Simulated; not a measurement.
# ReGeS4Na2, r2SCAN: a self-consistent calculation at fixed positions

Program: an electronic-structure code (development build), plane waves with its own PAW datasets. The cell is a known structure type with other elements put in, then strained and with its atoms displaced. It was generated, and needn't be a real material.

## Input

Lengths are in Å, energies in eV and positions fractional. Keys for the starting density, mixing and convergence are left out.

```yaml
crystal:
  lattice:
    - [-3.230318, 3.295808, 3.774805]
    - [3.248251, -3.196, 3.70599]
    - [3.261672, 3.227355, -3.690918]
  atoms:
    - { symbol: Re, position: [0.997371, 0.000411, 0.014543] }
    - { symbol: Ge, position: [0.493229, 0.484003, 0.98794] }
    - { symbol: S, position: [0.473945, 0.480726, 0.603107] }
    - { symbol: S, position: [0.553579, 0.157849, 0.0106] }
    - { symbol: S, position: [0.857475, 0.863758, 0.400912] }
    - { symbol: S, position: [0.140285, 0.555866, 0.008141] }
    - { symbol: Na, position: [0.742813, 0.224089, 0.48231] }
    - { symbol: Na, position: [0.253617, 0.750612, 0.511254] }
kpoints:
  mp_grid: { grid: [4, 4, 4], shift: [0.5, 0.0, 0.0] }
magnetization:
  spin_polarized: false
scf:
  occupations: { method: fermi_dirac }
  lower_state_search: "off"
hamiltonian:
  pseudopotentials: { kind: paw }
  xc: r2scan
basis:
  ecutwfc: 500
```

## Result

- Free energy: -21782.2526 eV per cell, -2722.7816 eV per atom (its zero depends on the PAW datasets)
- Energy extrapolated to zero smearing: -21782.1650 eV per cell
- Valence electrons: 71
- k-points at the start of the run: 32
- Spin: not polarised

Electrons near each atom are the smooth valence density's integral over a sphere (radii in Å: Re 1.40, Ge 1.40, S 1.32, Na 1.40). The spheres may overlap, only waves up to 11 Å⁻¹ are summed, and the values aren't ionic charges.

| Atom | Electrons |
|---|---|
| Re 1 | 12.94 |
| Ge 2 | 13.48 |
| S 3 | 5.39 |
| S 4 | 5.53 |
| S 5 | 5.37 |
| S 6 | 5.34 |
| Na 7 | 8.75 |
| Na 8 | 8.72 |

Long-wave Fourier components of the smooth valence density, as its integral over the cell times exp(-iG·r), in electrons:

| h k l | d, Å | Re | Im |
|---|---|---|---|
| 1 0 0 | 4.980 | -3.59 | 0.49 |
| 0 1 0 | 4.921 | -1.99 | -0.45 |
| 1 0 -1 | 4.899 | -3.57 | 1.60 |
| 0 1 -1 | 4.853 | -2.74 | 0.60 |
| 0 0 1 | 4.629 | 9.07 | -0.91 |
| 1 -1 0 | 4.585 | 8.84 | 0.49 |
| 1 1 -1 | 3.739 | -0.09 | 1.37 |
| 1 -1 1 | 3.261 | 22.7 | -1.33 |
| 1 -1 -1 | 3.255 | 22.5 | -2.41 |
| 1 1 0 | 2.940 | 31.1 | 10.8 |
| 2 0 -1 | 2.920 | 29.9 | -7.25 |
| 1 1 -2 | 2.878 | 30.3 | 10.3 |
| 0 2 -1 | 2.877 | 28.5 | -4.22 |
| 1 0 1 | 2.749 | 1.06 | -5.89 |

This state isn't known to be the ground state.
